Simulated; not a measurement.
# Sc8Sn4Ni8, a composed functional: a self-consistent calculation at fixed positions

Program: an electronic-structure code (development build), plane waves with its own PAW datasets. The cell is strained, with displaced atoms. It was generated, and needn't be a real material.

## Input

Lengths are in Å, energies in eV and positions fractional. Keys for the starting density, mixing and convergence are left out.

```yaml
crystal:
  lattice:
    - [7.304128, 0.02293, 0.028431]
    - [0.02293, 7.237728, 0.031235]
    - [0.027097, 0.02977, 6.793192]
  atoms:
    - { symbol: Sc, position: [0.158144, 0.66916, 0.254251] }
    - { symbol: Sc, position: [0.16389, 0.665456, 0.739282] }
    - { symbol: Sc, position: [0.333106, 0.17514, 0.253055] }
    - { symbol: Sc, position: [0.328017, 0.162418, 0.754093] }
    - { symbol: Sc, position: [0.840603, 0.340932, 0.237469] }
    - { symbol: Sc, position: [0.841504, 0.315381, 0.750259] }
    - { symbol: Sc, position: [0.661574, 0.839061, 0.260082] }
    - { symbol: Sc, position: [0.652114, 0.840235, 0.727819] }
    - { symbol: Sn, position: [0.995944, 0.985546, 0.997769] }
    - { symbol: Sn, position: [0.995536, 0.006427, 0.496515] }
    - { symbol: Sn, position: [0.49466, 0.496122, 0.999514] }
    - { symbol: Sn, position: [0.506271, 0.4882, 0.505441] }
    - { symbol: Ni, position: [0.367418, 0.878632, 0.98781], spin: 2.0 }
    - { symbol: Ni, position: [0.376629, 0.889339, 0.484616], spin: 2.0 }
    - { symbol: Ni, position: [0.122857, 0.37119, 0.991425], spin: 2.0 }
    - { symbol: Ni, position: [0.133439, 0.363764, 0.515679], spin: 2.0 }
    - { symbol: Ni, position: [0.624811, 0.115383, 0.989423], spin: 2.0 }
    - { symbol: Ni, position: [0.61625, 0.127508, 0.498546], spin: 2.0 }
    - { symbol: Ni, position: [0.877375, 0.605024, 0.991881], spin: 2.0 }
    - { symbol: Ni, position: [0.87269, 0.637118, 0.491798], spin: 2.0 }
kpoints:
  mp_grid: { grid: [3, 3, 3], shift: [0.0, 0.5, 0.0] }
magnetization:
  spin_polarized: true
scf:
  occupations: { method: gaussian, width: 0.203 }
hamiltonian:
  pseudopotentials: { kind: paw }
  xc: { exchange: r2scan, correlation: pbe }
basis:
  ecutwfc: 500
```

## Result

- Free energy: -88044.5690 eV per cell, -4402.2285 eV per atom (its zero depends on the PAW datasets)
- Energy extrapolated to zero smearing: -88044.4594 eV per cell
- Valence electrons: 288
- k-points at the start of the run: 14
- Spin: collinear, with every site's spin moment under 0.01 μB

Electrons near each atom are the smooth valence density's integral over a sphere (radii in Å: Sc 1.40, Sn 1.40, Ni 1.38). The spheres may overlap, only waves up to 11 Å⁻¹ are summed, and the values aren't ionic charges.

| Atom | Electrons |
|---|---|
| Sc 1 | 9.49 |
| Sc 2 | 9.51 |
| Sc 3 | 9.56 |
| Sc 4 | 9.62 |
| Sc 5 | 9.51 |
| Sc 6 | 9.56 |
| Sc 7 | 9.55 |
| Sc 8 | 9.57 |
| Sn 9 | 12.26 |
| Sn 10 | 12.28 |
| Sn 11 | 12.23 |
| Sn 12 | 12.26 |
| Ni 13 | 17.64 |
| Ni 14 | 17.72 |
| Ni 15 | 17.70 |
| Ni 16 | 17.67 |
| Ni 17 | 17.64 |
| Ni 18 | 17.74 |
| Ni 19 | 17.66 |
| Ni 20 | 17.64 |

Long-wave Fourier components of the smooth valence density, as its integral over the cell times exp(-iG·r), in electrons:

| h k l | d, Å | Re | Im |
|---|---|---|---|
| 1 0 0 | 7.304 | -0.01 | -1.80 |
| 0 1 0 | 7.237 | 3.61 | -4.04 |
| 0 0 1 | 6.793 | -1.95 | 3.52 |
| 1 1 0 | 5.157 | -41.1 | 0.30 |
| 1 -1 0 | 5.125 | -37.1 | -1.87 |
| 1 0 1 | 4.994 | 4.96 | -0.32 |
| 0 1 1 | 4.974 | -0.38 | -1.15 |
| 1 0 -1 | 4.955 | 1.74 | -1.22 |
| 0 1 -1 | 4.932 | -6.93 | -0.78 |
| 1 1 1 | 4.131 | 2.80 | -3.46 |
| 1 -1 -1 | 4.092 | -1.60 | 1.81 |
| 1 -1 1 | 4.090 | -9.91 | -0.25 |
| 1 1 -1 | 4.085 | 3.24 | -2.10 |
| 2 0 0 | 3.652 | 11.6 | 0.15 |

This state isn't known to be the ground state.
